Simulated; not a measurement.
# Bi4K4F24, r2SCAN: a self-consistent calculation at fixed positions

Program: an electronic-structure code (development build), plane waves with its own PAW datasets. The cell is a slab in vacuum. It was generated, and needn't be a real material.

## Input

Lengths are in Å, energies in eV and positions fractional. Keys for the starting density, mixing and convergence are left out.

```yaml
crystal:
  lattice:
    - [5.481835, 0.0, 0.0]
    - [0.315116, 10.170153, 0.0]
    - [0.0, 0.0, 18.48004]
  atoms:
    - { symbol: Bi, position: [0.962118, 0.252688, 0.022405] }
    - { symbol: Bi, position: [0.986283, 0.240543, 0.317958] }
    - { symbol: Bi, position: [0.965146, 0.756282, 0.025545] }
    - { symbol: Bi, position: [0.003518, 0.749956, 0.323114] }
    - { symbol: K, position: [0.524902, 0.976111, 0.170149] }
    - { symbol: K, position: [0.521603, 0.005692, 0.464609] }
    - { symbol: K, position: [0.518868, 0.492329, 0.171851] }
    - { symbol: K, position: [0.539786, 0.484404, 0.452215] }
    - { symbol: F, position: [0.720082, 0.246266, 0.114817] }
    - { symbol: F, position: [0.746676, 0.251247, 0.402588] }
    - { symbol: F, position: [0.72169, 0.738542, 0.235095] }
    - { symbol: F, position: [0.743002, 0.753153, 0.529338] }
    - { symbol: F, position: [0.328206, 0.238901, 0.228716] }
    - { symbol: F, position: [0.328295, 0.249585, 0.520996] }
    - { symbol: F, position: [0.275611, 0.744475, 0.103559] }
    - { symbol: F, position: [0.319091, 0.738258, 0.393353] }
    - { symbol: F, position: [0.140436, 0.110424, 0.107674] }
    - { symbol: F, position: [0.145244, 0.118116, 0.403843] }
    - { symbol: F, position: [0.710082, 0.870989, 0.059022] }
    - { symbol: F, position: [0.758463, 0.884284, 0.358106] }
    - { symbol: F, position: [0.910545, 0.110298, 0.222412] }
    - { symbol: F, position: [0.913525, 0.104921, 0.535065] }
    - { symbol: F, position: [0.314959, 0.880994, 0.261551] }
    - { symbol: F, position: [0.327649, 0.871285, 0.561822] }
    - { symbol: F, position: [0.14641, 0.61868, 0.234509] }
    - { symbol: F, position: [0.180626, 0.581077, 0.539703] }
    - { symbol: F, position: [0.718232, 0.375442, 0.292528] }
    - { symbol: F, position: [0.709897, 0.389464, 0.572376] }
    - { symbol: F, position: [0.848146, 0.593109, 0.090226] }
    - { symbol: F, position: [0.903832, 0.607632, 0.402217] }
    - { symbol: F, position: [0.318264, 0.39158, 0.060468] }
    - { symbol: F, position: [0.316768, 0.359722, 0.35804] }
kpoints:
  mp_grid: { grid: [4, 2, 1], shift: [0.0, 0.5, 0.0] }
magnetization:
  spin_polarized: false
scf:
  occupations: { method: fermi_dirac }
  lower_state_search: "off"
hamiltonian:
  pseudopotentials: { kind: paw }
  xc: r2scan
basis:
  ecutwfc: 500
```

## Result

- Free energy: -75228.1167 eV per cell, -2350.8786 eV per atom (its zero depends on the PAW datasets)
- Energy extrapolated to zero smearing: -75227.6348 eV per cell
- Valence electrons: 264
- k-points at the start of the run: 4
- Spin: not polarised

Electrons near each atom are the smooth valence density's integral over a sphere (radii in Å: Bi 1.40, K 1.40, F 0.96). The spheres may overlap, only waves up to 11 Å⁻¹ are summed, and the values aren't ionic charges.

| Atom | Electrons |
|---|---|
| Bi 1 | 12.40 |
| Bi 2 | 12.57 |
| Bi 3 | 12.78 |
| Bi 4 | 12.56 |
| K 5 | 7.87 |
| K 6 | 7.82 |
| K 7 | 7.82 |
| K 8 | 7.84 |
| F 9 | 6.62 |
| F 10 | 6.67 |
| F 11 | 6.62 |
| F 12 | 6.37 |
| F 13 | 6.57 |
| F 14 | 6.38 |
| F 15 | 6.62 |
| F 16 | 6.60 |
| F 17 | 6.58 |
| F 18 | 6.61 |
| F 19 | 6.78 |
| F 20 | 6.69 |
| F 21 | 6.61 |
| F 22 | 6.39 |
| F 23 | 6.61 |
| F 24 | 6.40 |
| F 25 | 6.62 |
| F 26 | 6.38 |
| F 27 | 6.68 |
| F 28 | 6.39 |
| F 29 | 6.65 |
| F 30 | 6.63 |
| F 31 | 6.60 |
| F 32 | 6.59 |

Long-wave Fourier components of the smooth valence density, as its integral over the cell times exp(-iG·r), in electrons:

| h k l | d, Å | Re | Im |
|---|---|---|---|
| 0 0 1 | 18.480 | -28.2 | -130 |
| 0 1 0 | 10.170 | -0.87 | -1.56 |
| 0 0 2 | 9.240 | 31.5 | -13.0 |
| 0 1 1 | 8.910 | -0.05 | 2.02 |
| 0 1 -1 | 8.910 | 1.39 | 4.64 |
| 0 1 2 | 6.839 | 0.04 | -2.22 |
| 0 1 -2 | 6.839 | -4.81 | 0.54 |
| 0 0 3 | 6.160 | 5.95 | -18.8 |
| 1 0 0 | 5.479 | 24.2 | 8.65 |
| 0 1 3 | 5.269 | -8.32 | 5.63 |
| 0 1 -3 | 5.269 | -3.88 | -0.05 |
| 1 0 1 | 5.253 | 18.6 | -8.97 |
| 1 0 -1 | 5.253 | 14.2 | 16.7 |
| 0 2 0 | 5.085 | -54.7 | 1.92 |

This state isn't known to be the ground state.
